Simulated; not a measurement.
# BrBeO4, a composed functional: a self-consistent calculation at fixed positions

Program: an electronic-structure code (development build), plane waves with its own PAW datasets. The cell is disordered. It was generated, and needn't be a real material.

## Input

Lengths are in Å, energies in eV and positions fractional. Keys for the starting density, mixing and convergence are left out.

```yaml
crystal:
  lattice:
    - [4.541175, 0.080009, -0.325562]
    - [-0.329141, 4.935351, 0.246715]
    - [0.566918, 0.403027, 4.03152]
  atoms:
    - { symbol: Br, position: [0.542897, 0.452443, 0.966141] }
    - { symbol: Be, position: [0.165939, 0.003014, 0.852576] }
    - { symbol: O, position: [0.311392, 0.711582, 0.437009] }
    - { symbol: O, position: [0.930561, 0.406574, 0.439483] }
    - { symbol: O, position: [0.763668, 0.87236, 0.544565] }
    - { symbol: O, position: [0.649596, 0.948928, 0.051281] }
kpoints:
  mp_grid: { grid: [4, 4, 5], shift: [0.5, 0.0, 0.0] }
magnetization:
  spin_polarized: false
scf:
  occupations: { method: fermi_dirac, width: 0.0971 }
  lower_state_search: "off"
hamiltonian:
  pseudopotentials: { kind: paw }
  xc: { exchange: r2scan, correlation: pbe }
basis:
  ecutwfc: 500
```

## Result

- Free energy: -5138.8458 eV per cell, -856.4743 eV per atom (its zero depends on the PAW datasets)
- Energy extrapolated to zero smearing: -5138.7426 eV per cell
- Valence electrons: 33
- k-points at the start of the run: 40
- Spin: not polarised

Electrons near each atom are the smooth valence density's integral over a sphere (radii in Å: Br 1.40, Be 1.31, O 0.95). The spheres may overlap, only waves up to 11 Å⁻¹ are summed, and the values aren't ionic charges.

| Atom | Electrons |
|---|---|
| Br 1 | 5.66 |
| Be 2 | 0.69 |
| O 3 | 5.22 |
| O 4 | 5.18 |
| O 5 | 5.20 |
| O 6 | 5.26 |

Long-wave Fourier components of the smooth valence density, as its integral over the cell times exp(-iG·r), in electrons:

| h k l | d, Å | Re | Im |
|---|---|---|---|
| 0 1 0 | 4.895 | -0.81 | 6.24 |
| 1 0 0 | 4.534 | -3.84 | 7.38 |
| 0 0 1 | 4.040 | -5.10 | -2.66 |
| 1 -1 0 | 3.435 | -3.22 | 8.71 |
| 0 1 1 | 3.359 | 3.32 | -3.58 |
| 1 1 0 | 3.227 | -1.29 | 1.38 |
| 1 0 1 | 3.139 | -8.79 | 1.44 |
| 0 1 -1 | 2.919 | 2.42 | -4.94 |
| 1 0 -1 | 2.906 | -6.22 | 2.12 |
| 1 1 1 | 2.727 | -1.83 | 3.14 |
| 1 -1 -1 | 2.672 | 2.32 | -6.94 |
| 1 -1 1 | 2.566 | 5.74 | 1.67 |
| 0 2 0 | 2.448 | 2.49 | 8.49 |
| 1 1 -1 | 2.356 | 0.72 | 2.80 |

This state isn't known to be the ground state.
